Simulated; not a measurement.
# YCO3H2, PBE: a self-consistent calculation at fixed positions

Program: an electronic-structure code (development build), plane waves with its own PAW datasets. The system is an isolated atom, molecule or cluster in a periodic box.

## Input

Lengths are in Å, energies in eV and positions fractional. Keys for the starting density, mixing and convergence are left out.

```yaml
crystal:
  lattice:
    - [11.559508, 0.0, 0.0]
    - [0.0, 11.868377, 0.0]
    - [0.0, 0.0, 11.292801]
  atoms:
    - { symbol: "Y", position: [0.602305578, 0.627506317, 0.624657163] }
    - { symbol: C, position: [0.643623032, 0.421806536, 0.650183331] }
    - { symbol: O, position: [0.663163023, 0.328070943, 0.655207811] }
    - { symbol: O, position: [0.389691802, 0.660749509, 0.653367818] }
    - { symbol: H, position: [0.336836977, 0.612227821, 0.610942634] }
    - { symbol: O, position: [0.640646936, 0.671929057, 0.402804002] }
    - { symbol: H, position: [0.600373397, 0.631116358, 0.344792189] }
kpoints:
  mp_grid: { grid: [1, 1, 1], shift: [0.0, 0.0, 0.0] }
magnetization:
  spin_polarized: false
scf:
  occupations: { method: fermi_dirac }
  lower_state_search: "off"
hamiltonian:
  pseudopotentials: { kind: paw }
  xc: pbe
total_charge: 1
basis:
  ecutwfc: 420
```

## Result

- Free energy: -5825.8894 eV per cell, -832.2699 eV per atom (its zero depends on the PAW datasets)
- Energy extrapolated to zero smearing: -5825.8797 eV per cell
- Valence electrons: 34
- k-points at the start of the run: 1
- Spin: not polarised

Electrons near each atom are the smooth valence density's integral over a sphere (radii in Å: Y 1.40, C 1.06, O 0.95, H 0.66). The spheres may overlap, only waves up to 11 Å⁻¹ are summed, and the values aren't ionic charges.

| Atom | Electrons |
|---|---|
| Y 1 | 8.55 |
| C 2 | 4.77 |
| O 3 | 5.92 |
| O 4 | 5.67 |
| H 5 | 1.04 |
| O 6 | 5.68 |
| H 7 | 1.12 |

Long-wave Fourier components of the smooth valence density, as its integral over the cell times exp(-iG·r), in electrons:

| h k l | d, Å | Re | Im |
|---|---|---|---|
| 0 1 0 | 11.868 | -19.9 | 11.8 |
| 1 0 0 | 11.559 | -22.6 | 13.9 |
| 0 0 1 | 11.293 | -21.8 | 15.6 |
| 1 1 0 | 8.281 | 14.5 | -18.1 |
| 1 -1 0 | 8.281 | 12.3 | 1.20 |
| 0 1 1 | 8.181 | 12.8 | -19.0 |
| 0 1 -1 | 8.181 | 12.6 | 1.22 |
| 1 0 1 | 8.078 | 11.5 | -20.2 |
| 1 0 -1 | 8.078 | 17.7 | 1.05 |
| 1 1 1 | 6.678 | -3.34 | 27.1 |
| 1 1 -1 | 6.678 | -12.0 | -1.89 |
| 1 -1 1 | 6.678 | -8.31 | -1.95 |
| 1 -1 -1 | 6.678 | -10.6 | -0.57 |
| 0 2 0 | 5.934 | -7.05 | -12.5 |

This state isn't known to be the ground state.
